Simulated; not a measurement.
# Ge4I8, PBE: a self-consistent calculation at fixed positions

Program: an electronic-structure code (development build), plane waves with its own PAW datasets. The cell is a slab in vacuum. It was generated, and needn't be a real material.

## Input

Lengths are in Å, energies in eV and positions fractional. Keys for the starting density, mixing and convergence are left out.

```yaml
crystal:
  lattice:
    - [4.120302, 0.0, 0.0]
    - [0.030863, 6.779241, 0.0]
    - [0.0, 0.0, 23.876167]
  atoms:
    - { symbol: Ge, position: [0.633359, 0.017785, 0.103913] }
    - { symbol: Ge, position: [0.140823, 0.987209, 0.249324] }
    - { symbol: Ge, position: [0.752657, 0.985039, 0.411265] }
    - { symbol: Ge, position: [0.159796, 0.957858, 0.557079] }
    - { symbol: I, position: [0.157065, 0.2206, 0.044547] }
    - { symbol: I, position: [0.630198, 0.263139, 0.212406] }
    - { symbol: I, position: [0.148992, 0.202704, 0.35622] }
    - { symbol: I, position: [0.772083, 0.208675, 0.50009] }
    - { symbol: I, position: [0.17577, 0.750635, 0.049849] }
    - { symbol: I, position: [0.678069, 0.71844, 0.205977] }
    - { symbol: I, position: [0.164949, 0.749994, 0.356845] }
    - { symbol: I, position: [0.660391, 0.712605, 0.496358] }
kpoints:
  mp_grid: { grid: [5, 3, 1], shift: [0.5, 0.5, 0.0] }
magnetization:
  spin_polarized: false
scf:
  occupations: { method: fermi_dirac, width: 0.0561 }
  lower_state_search: "off"
hamiltonian:
  pseudopotentials: { kind: paw }
  xc: pbe
basis:
  ecutwfc: 420
```

## Result

- Free energy: -77280.8922 eV per cell, -6440.0743 eV per atom (its zero depends on the PAW datasets)
- Energy extrapolated to zero smearing: -77280.8561 eV per cell
- Valence electrons: 192
- k-points at the start of the run: 8
- Spin: not polarised

Electrons near each atom are the smooth valence density's integral over a sphere (radii in Å: Ge 1.40, I 1.40). The spheres may overlap, only waves up to 11 Å⁻¹ are summed, and the values aren't ionic charges.

| Atom | Electrons |
|---|---|
| Ge 1 | 12.48 |
| Ge 2 | 12.53 |
| Ge 3 | 12.89 |
| Ge 4 | 12.46 |
| I 5 | 15.07 |
| I 6 | 15.10 |
| I 7 | 15.20 |
| I 8 | 15.17 |
| I 9 | 15.05 |
| I 10 | 15.11 |
| I 11 | 15.17 |
| I 12 | 15.10 |

Long-wave Fourier components of the smooth valence density, as its integral over the cell times exp(-iG·r), in electrons:

| h k l | d, Å | Re | Im |
|---|---|---|---|
| 0 0 1 | 23.876 | -27.5 | -94.0 |
| 0 0 2 | 11.938 | 30.0 | -11.6 |
| 0 0 3 | 7.959 | -14.8 | -16.7 |
| 0 1 0 | 6.779 | 53.4 | 5.03 |
| 0 1 1 | 6.521 | -12.8 | -27.7 |
| 0 1 -1 | 6.521 | -14.2 | 17.5 |
| 0 0 4 | 5.969 | 24.8 | -22.4 |
| 0 1 2 | 5.895 | 10.8 | -1.95 |
| 0 1 -2 | 5.895 | 10.2 | 6.22 |
| 0 1 3 | 5.161 | -1.08 | -9.30 |
| 0 1 -3 | 5.161 | -0.96 | 4.47 |
| 0 0 5 | 4.775 | 8.96 | -12.3 |
| 0 1 4 | 4.480 | -7.30 | -17.0 |
| 0 1 -4 | 4.480 | -7.89 | 12.6 |

This state isn't known to be the ground state.
